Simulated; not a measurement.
# CuBr2Ca2O2, a composed functional: a self-consistent calculation at fixed positions

Program: an electronic-structure code (development build), plane waves with its own PAW datasets. The cell is a known structure type with other elements put in, at an estimated volume. It was generated, and needn't be a real material.

## Input

Lengths are in Å, energies in eV and positions fractional. Keys for the starting density, mixing and convergence are left out.

```yaml
crystal:
  lattice:
    - [0.0, 3.916844, 0.0]
    - [3.916844, 0.0, 0.0]
    - [1.958422, 1.958422, -7.610961]
  atoms:
    - { symbol: Cu, position: [0.5, 0.5, 0.0] }
    - { symbol: Br, position: [0.31738, 0.31738, 0.36524] }
    - { symbol: Br, position: [0.68262, 0.68262, 0.63476] }
    - { symbol: Ca, position: [0.10434, 0.10434, 0.79132] }
    - { symbol: Ca, position: [0.89566, 0.89566, 0.20868] }
    - { symbol: O, position: [0.5, 0.0, 0.0] }
    - { symbol: O, position: [0.0, 0.5, 0.0] }
kpoints:
  mp_grid: { grid: [5, 5, 3], shift: [0.5, 0.5, 0.5] }
magnetization:
  spin_polarized: false
scf:
  occupations: { method: fermi_dirac }
  lower_state_search: "off"
hamiltonian:
  pseudopotentials: { kind: paw }
  xc:
    exchange: { pbe: { weight: 1.0, kappa: 0.916, mu: 0.107 } }
    correlation: pbe
basis:
  ecutwfc: 420
```

## Result

- Free energy: -16713.7792 eV per cell, -2387.6827 eV per atom (its zero depends on the PAW datasets)
- Energy extrapolated to zero smearing: -16713.7552 eV per cell
- Valence electrons: 65
- k-points at the start of the run: 24
- Spin: not polarised

Electrons near each atom are the smooth valence density's integral over a sphere (radii in Å: Cu 1.40, Br 1.40, Ca 1.40, O 0.95). The spheres may overlap, only waves up to 11 Å⁻¹ are summed, and the values aren't ionic charges.

| Atom | Electrons |
|---|---|
| Cu 1 | 19.17 |
| Br 2 | 6.14 |
| Br 3 | 6.14 |
| Ca 4 | 8.49 |
| Ca 5 | 8.49 |
| O 6 | 5.63 |
| O 7 | 5.63 |

Long-wave Fourier components of the smooth valence density, as its integral over the cell times exp(-iG·r), in electrons:

| h k l | d, Å | Re | Im |
|---|---|---|---|
| 0 0 1 | 7.611 | 26.1 | 0.00 |
| 0 0 2 | 3.805 | 13.4 | 0.00 |
| 0 1 0 | 3.793 | -8.58 | 0.00 |
| 0 1 1 | 3.793 | -8.58 | 0.00 |
| 1 0 0 | 3.793 | -8.58 | 0.00 |
| 1 0 1 | 3.793 | -8.58 | 0.00 |
| 0 1 2 | 3.100 | -13.2 | 0.00 |
| 0 1 -1 | 3.100 | -13.2 | 0.00 |
| 1 0 2 | 3.100 | -13.2 | 0.00 |
| 1 0 -1 | 3.100 | -13.2 | 0.00 |
| 1 1 1 | 2.770 | 20.8 | 0.00 |
| 1 -1 0 | 2.770 | 20.8 | 0.00 |
| 1 1 0 | 2.603 | 5.22 | 0.00 |
| 1 1 2 | 2.603 | 5.22 | 0.00 |

This state isn't known to be the ground state.
